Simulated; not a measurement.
# Co4P4, r2SCAN: a self-consistent calculation at fixed positions

Program: an electronic-structure code (development build), plane waves with its own PAW datasets. The cell is a known structure type with other elements put in, then strained and with its atoms displaced. It was generated, and needn't be a real material.

## Input

Lengths are in Å, energies in eV and positions fractional. Keys for the starting density, mixing and convergence are left out.

```yaml
crystal:
  lattice:
    - [5.783682, 0.02133, -0.006721]
    - [0.019246, 5.259302, 0.012975]
    - [-0.003761, 0.008046, 3.267138]
  atoms:
    - { symbol: Co, position: [0.172869, 0.004346, 0.273597] }
    - { symbol: Co, position: [0.822406, 0.966829, 0.720296] }
    - { symbol: Co, position: [0.683503, 0.454651, 0.7436] }
    - { symbol: Co, position: [0.30022, 0.508395, 0.286998] }
    - { symbol: P, position: [0.57182, 0.229614, 0.230329] }
    - { symbol: P, position: [0.417514, 0.80328, 0.799294] }
    - { symbol: P, position: [0.056534, 0.311963, 0.746267] }
    - { symbol: P, position: [0.917588, 0.701798, 0.240088] }
kpoints:
  mp_grid: { grid: [3, 4, 6], shift: [0.0, 0.0, 0.0] }
magnetization:
  spin_polarized: false
scf:
  occupations: { method: tetrahedron }
  lower_state_search: "off"
hamiltonian:
  pseudopotentials: { kind: paw }
  xc: r2scan
basis:
  ecutwfc: 500
```

## Result

- Free energy: -23565.3464 eV per cell, -2945.6683 eV per atom (its zero depends on the PAW datasets)
- Valence electrons: 88
- k-points at the start of the run: 38
- Spin: not polarised

Electrons near each atom are the smooth valence density's integral over a sphere (radii in Å: Co 1.39, P 1.39). The spheres may overlap, only waves up to 11 Å⁻¹ are summed, and the values aren't ionic charges.

| Atom | Electrons |
|---|---|
| Co 1 | 17.15 |
| Co 2 | 17.20 |
| Co 3 | 17.45 |
| Co 4 | 17.25 |
| P 5 | 5.16 |
| P 6 | 4.69 |
| P 7 | 4.86 |
| P 8 | 5.03 |

Long-wave Fourier components of the smooth valence density, as its integral over the cell times exp(-iG·r), in electrons:

| h k l | d, Å | Re | Im |
|---|---|---|---|
| 1 0 0 | 5.784 | 3.09 | -0.03 |
| 0 1 0 | 5.259 | -0.47 | -0.81 |
| 1 1 0 | 3.905 | 21.5 | 3.23 |
| 1 -1 0 | 3.877 | 18.1 | -2.00 |
| 0 0 1 | 3.267 | -7.03 | 0.18 |
| 2 0 0 | 2.892 | -29.1 | -1.86 |
| 1 0 -1 | 2.848 | 40.2 | 3.12 |
| 1 0 1 | 2.842 | -42.8 | 0.30 |
| 0 1 1 | 2.781 | 0.66 | -0.10 |
| 0 1 -1 | 2.769 | -1.86 | -0.06 |
| 0 2 0 | 2.630 | 39.8 | 10.0 |
| 2 1 0 | 2.542 | -5.18 | 1.05 |
| 2 -1 0 | 2.526 | 11.3 | 1.00 |
| 1 1 1 | 2.508 | -0.86 | -1.78 |

This state isn't known to be the ground state.
